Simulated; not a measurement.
# Mg2Sb2SrZn, r2SCAN: a self-consistent calculation at fixed positions

Program: an electronic-structure code (development build), plane waves with its own PAW datasets. The cell is a crystal's, with a point defect. It was generated, and needn't be a real material.

## Input

Lengths are in Å, energies in eV and positions fractional. Keys for the starting density, mixing and convergence are left out.

```yaml
crystal:
  lattice:
    - [5.040694, -0.004957, 0.004704]
    - [-2.52464, 4.320914, -0.009378]
    - [0.007837, -0.013515, 8.379726]
  atoms:
    - { symbol: Mg, position: [0.354684, 0.676746, 0.631276] }
    - { symbol: Mg, position: [0.665211, 0.344668, 0.364898] }
    - { symbol: Sb, position: [0.333573, 0.664305, 0.26339] }
    - { symbol: Sb, position: [0.663789, 0.323886, 0.741026] }
    - { symbol: Sr, position: [0.991768, 0.999248, 0.990086] }
    - { symbol: Zn, position: [0.877519, 0.929201, 0.433421] }
kpoints:
  mp_grid: { grid: [4, 4, 2], shift: [0.0, 0.0, 0.0] }
magnetization:
  spin_polarized: false
scf:
  occupations: { method: cold, width: 0.0961 }
  lower_state_search: "off"
hamiltonian:
  pseudopotentials: { kind: paw }
  xc: r2scan
basis:
  ecutwfc: 500
```

## Result

- Free energy: -23734.6174 eV per cell, -3955.7696 eV per atom (its zero depends on the PAW datasets)
- Energy extrapolated to zero smearing: -23734.6174 eV per cell
- Valence electrons: 72
- k-points at the start of the run: 20
- Spin: not polarised

Electrons near each atom are the smooth valence density's integral over a sphere (radii in Å: Mg 1.40, Sb 1.40, Sr 1.40, Zn 1.40). The spheres may overlap, only waves up to 11 Å⁻¹ are summed, and the values aren't ionic charges.

| Atom | Electrons |
|---|---|
| Mg 1 | 8.72 |
| Mg 2 | 8.81 |
| Sb 3 | 13.15 |
| Sb 4 | 13.15 |
| Sr 5 | 7.92 |
| Zn 6 | 11.15 |

Long-wave Fourier components of the smooth valence density, as its integral over the cell times exp(-iG·r), in electrons:

| h k l | d, Å | Re | Im |
|---|---|---|---|
| 0 0 1 | 8.380 | -16.2 | -4.17 |
| 1 -1 0 | 4.357 | -2.86 | 3.72 |
| 1 0 0 | 4.350 | -7.14 | 7.79 |
| 0 1 0 | 4.318 | -3.74 | 4.41 |
| 0 0 2 | 4.190 | -11.1 | 8.65 |
| 1 -1 1 | 3.871 | 12.0 | -6.70 |
| 1 -1 -1 | 3.861 | -6.39 | 0.97 |
| 1 0 -1 | 3.861 | 12.3 | -2.63 |
| 1 0 1 | 3.861 | -0.06 | -8.87 |
| 0 1 -1 | 3.844 | -6.56 | -2.76 |
| 0 1 1 | 3.834 | 14.3 | -6.10 |
| 1 -1 2 | 3.025 | 28.2 | 8.54 |
| 1 0 -2 | 3.018 | 32.3 | -1.73 |
| 1 0 2 | 3.018 | 4.61 | 9.48 |

This state isn't known to be the ground state.
